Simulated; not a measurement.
# W4Mg4, PBE: a self-consistent calculation at fixed positions

Program: an electronic-structure code (development build), plane waves with its own PAW datasets. The cell is strained, with displaced atoms. It was generated, and needn't be a real material.

## Input

Lengths are in Å, energies in eV and positions fractional. Keys for the starting density, mixing and convergence are left out.

```yaml
crystal:
  lattice:
    - [9.724232, 0.268566, 0.126549]
    - [0.162402, 5.605825, 0.240955]
    - [0.095961, 0.210262, 4.980388]
  atoms:
    - { symbol: W, position: [0.986782, 0.20238, 0.24941] }
    - { symbol: W, position: [0.506345, 0.195073, 0.242008] }
    - { symbol: W, position: [0.994632, 0.804666, 0.75701] }
    - { symbol: W, position: [0.504377, 0.808461, 0.746932] }
    - { symbol: Mg, position: [0.24713, 0.672028, 0.252769] }
    - { symbol: Mg, position: [0.749096, 0.670354, 0.249976] }
    - { symbol: Mg, position: [0.253228, 0.312652, 0.72693] }
    - { symbol: Mg, position: [0.761841, 0.342627, 0.749211] }
kpoints:
  mp_grid: { grid: [2, 3, 4], shift: [0.5, 0.5, 0.5] }
magnetization:
  spin_polarized: false
scf:
  occupations: { method: fermi_dirac }
hamiltonian:
  pseudopotentials: { kind: paw }
  xc: pbe
basis:
  ecutwfc: 420
```

## Result

- Free energy: -49212.8060 eV per cell, -6151.6007 eV per atom (its zero depends on the PAW datasets)
- Energy extrapolated to zero smearing: -49212.5723 eV per cell
- Valence electrons: 96
- k-points at the start of the run: 12
- Spin: not polarised

Electrons near each atom are the smooth valence density's integral over a sphere (radii in Å: W 1.40, Mg 1.40). The spheres may overlap, only waves up to 11 Å⁻¹ are summed, and the values aren't ionic charges.

| Atom | Electrons |
|---|---|
| W 1 | 11.72 |
| W 2 | 11.72 |
| W 3 | 11.71 |
| W 4 | 11.72 |
| Mg 5 | 8.62 |
| Mg 6 | 8.66 |
| Mg 7 | 8.62 |
| Mg 8 | 8.67 |

Long-wave Fourier components of the smooth valence density, as its integral over the cell times exp(-iG·r), in electrons:

| h k l | d, Å | Re | Im |
|---|---|---|---|
| 1 0 0 | 9.709 | 0.60 | 2.40 |
| 0 1 0 | 5.585 | -1.17 | -0.25 |
| 0 0 1 | 4.965 | -0.64 | -0.09 |
| 1 1 0 | 4.959 | -1.15 | -1.15 |
| 2 0 0 | 4.854 | 8.89 | 2.27 |
| 1 -1 0 | 4.731 | -0.96 | -0.52 |
| 1 0 1 | 4.473 | 0.76 | 1.68 |
| 1 0 -1 | 4.370 | -0.35 | 0.98 |
| 0 1 1 | 3.876 | -6.38 | 1.47 |
| 2 1 0 | 3.767 | 28.8 | -0.53 |
| 1 1 1 | 3.676 | 2.52 | -1.77 |
| 2 -1 0 | 3.569 | 23.5 | -0.21 |
| 0 1 -1 | 3.565 | 6.32 | 0.00 |
| 1 -1 -1 | 3.527 | -1.94 | -3.39 |

This state isn't known to be the ground state.
